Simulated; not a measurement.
# F2Na2S2, a composed functional: a self-consistent calculation at fixed positions

Program: an electronic-structure code (development build), plane waves with its own PAW datasets. The cell is a known structure type with other elements put in, at an estimated volume. It was generated, and needn't be a real material.

## Input

Lengths are in Å, energies in eV and positions fractional. Keys for the starting density, mixing and convergence are left out.

```yaml
crystal:
  lattice:
    - [4.032147, 0.0, 0.0]
    - [0.0, 4.032147, 0.0]
    - [0.0, 0.0, 6.490417]
  atoms:
    - { symbol: F, position: [0.0, 0.5, 0.6493] }
    - { symbol: F, position: [0.5, 0.0, 0.3507] }
    - { symbol: Na, position: [0.0, 0.0, 0.0] }
    - { symbol: Na, position: [0.5, 0.5, 0.0] }
    - { symbol: S, position: [0.0, 0.5, 0.2056] }
    - { symbol: S, position: [0.5, 0.0, 0.7944] }
kpoints:
  mp_grid: { grid: [3, 3, 2], shift: [0, 0, 0] }
magnetization:
  spin_polarized: false
scf:
  occupations: { method: fermi_dirac, width: 0.0304 }
hamiltonian:
  pseudopotentials: { kind: paw }
  xc:
    exchange: pbe
    correlation: pbe
    exx: { coeff: 0.227, omega: 0.161 }
basis:
  ecutwfc: 420
```

## Result

The hybrid ran on the mesh above. Its free energy and density were then corrected to a 5×5×3 mesh, by adding the change that a PBE run showed between the two meshes.

- Free energy: -6385.2909 eV per cell, -1064.2151 eV per atom (its zero depends on the PAW datasets)
- Valence electrons: 44
- k-points at the start of the run: 6
- Spin: not polarised

Electrons near each atom are the smooth valence density's integral over a sphere (radii in Å: F 0.96, Na 1.40, S 1.32). The spheres may overlap, only waves up to 11 Å⁻¹ are summed, and the values aren't ionic charges.

| Atom | Electrons |
|---|---|
| F 1 | 6.50 |
| F 2 | 6.50 |
| Na 3 | 8.79 |
| Na 4 | 8.79 |
| S 5 | 4.95 |
| S 6 | 4.95 |

Long-wave Fourier components of the smooth valence density, as its integral over the cell times exp(-iG·r), in electrons:

| h k l | d, Å | Re | Im |
|---|---|---|---|
| 0 0 1 | 6.490 | 11.1 | 0.00 |
| 0 1 1 | 3.425 | 0.00 | -3.55 |
| 0 1 -1 | 3.425 | 0.00 | 3.55 |
| 1 0 1 | 3.425 | 0.00 | 3.55 |
| 1 0 -1 | 3.425 | 0.00 | -3.55 |
| 0 0 2 | 3.245 | 5.52 | 0.00 |
| 1 1 0 | 2.851 | -2.01 | 0.00 |
| 1 -1 0 | 2.851 | -2.01 | 0.00 |
| 1 1 1 | 2.610 | 17.2 | 0.00 |
| 1 1 -1 | 2.610 | 17.2 | 0.00 |
| 1 -1 1 | 2.610 | 17.2 | 0.00 |
| 1 -1 -1 | 2.610 | 17.2 | 0.00 |
| 0 1 2 | 2.528 | 0.00 | 11.5 |
| 0 1 -2 | 2.528 | 0.00 | -11.5 |

This state isn't known to be the ground state.
